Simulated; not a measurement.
# Cr4Re8, r2SCAN: a self-consistent calculation at fixed positions

Program: an electronic-structure code (development build), plane waves with its own PAW datasets. The cell is a known structure type with other elements put in, at an estimated volume. It was generated, and needn't be a real material.

## Input

Lengths are in Å, energies in eV and positions fractional. Keys for the starting density, mixing and convergence are left out.

```yaml
crystal:
  lattice:
    - [0.0, 4.714488, 0.0]
    - [0.0, -2.357244, 8.005143]
    - [4.10788, 2.357244, 0.0]
  atoms:
    - { symbol: Cr, position: [0.87296, 0.74592, 0.0] }
    - { symbol: Cr, position: [0.12704, 0.25408, 0.0] }
    - { symbol: Cr, position: [0.37704, 0.75408, 0.5] }
    - { symbol: Cr, position: [0.12296, 0.24592, 0.5] }
    - { symbol: Re, position: [0.58141, 0.16282, 0.0] }
    - { symbol: Re, position: [0.41859, 0.83718, 0.0] }
    - { symbol: Re, position: [0.66859, 0.33718, 0.5] }
    - { symbol: Re, position: [0.83141, 0.66282, 0.5] }
    - { symbol: Re, position: [0.83537, 0.0, 0.32926] }
    - { symbol: Re, position: [0.16463, 0.0, 0.67074] }
    - { symbol: Re, position: [0.41463, 0.5, 0.17074] }
    - { symbol: Re, position: [0.08537, 0.5, 0.82926] }
kpoints:
  mp_grid: { grid: [5, 3, 5], shift: [0.0, 0.0, 0.5] }
magnetization:
  spin_polarized: false
scf:
  occupations: { method: fermi_dirac, width: 0.0493 }
  lower_state_search: "off"
hamiltonian:
  pseudopotentials: { kind: paw }
  xc: r2scan
basis:
  ecutwfc: 500
```

## Result

- Free energy: -100572.5408 eV per cell, -8381.0451 eV per atom (its zero depends on the PAW datasets)
- Energy extrapolated to zero smearing: -100572.5052 eV per cell
- Valence electrons: 176
- k-points at the start of the run: 24
- Spin: not polarised

Electrons near each atom are the smooth valence density's integral over a sphere (radii in Å: Cr 1.40, Re 1.40). The spheres may overlap, only waves up to 11 Å⁻¹ are summed, and the values aren't ionic charges.

| Atom | Electrons |
|---|---|
| Cr 1 | 15.02 |
| Cr 2 | 15.02 |
| Cr 3 | 15.02 |
| Cr 4 | 15.02 |
| Re 5 | 14.05 |
| Re 6 | 14.05 |
| Re 7 | 14.05 |
| Re 8 | 14.05 |
| Re 9 | 14.08 |
| Re 10 | 14.08 |
| Re 11 | 14.08 |
| Re 12 | 14.08 |

Long-wave Fourier components of the smooth valence density, as its integral over the cell times exp(-iG·r), in electrons:

| h k l | d, Å | Re | Im |
|---|---|---|---|
| 0 2 0 | 4.003 | -21.4 | 0.00 |
| 1 0 0 | 3.962 | 7.84 | -7.84 |
| 1 0 1 | 3.962 | 7.84 | 7.84 |
| 1 -1 0 | 3.962 | 7.84 | 7.84 |
| 1 -1 1 | 3.962 | 7.84 | -7.84 |
| 0 1 1 | 3.655 | 0.65 | 0.00 |
| 0 1 -1 | 3.655 | 0.65 | 0.00 |
| 1 1 0 | 3.246 | -6.11 | -6.11 |
| 1 1 1 | 3.246 | -6.11 | 6.11 |
| 1 -2 0 | 3.246 | -6.11 | 6.11 |
| 1 -2 1 | 3.246 | -6.11 | -6.11 |
| 1 2 0 | 2.521 | 7.06 | -7.06 |
| 1 2 1 | 2.521 | 7.06 | 7.06 |
| 1 -3 0 | 2.521 | 7.06 | 7.06 |

This state isn't known to be the ground state.
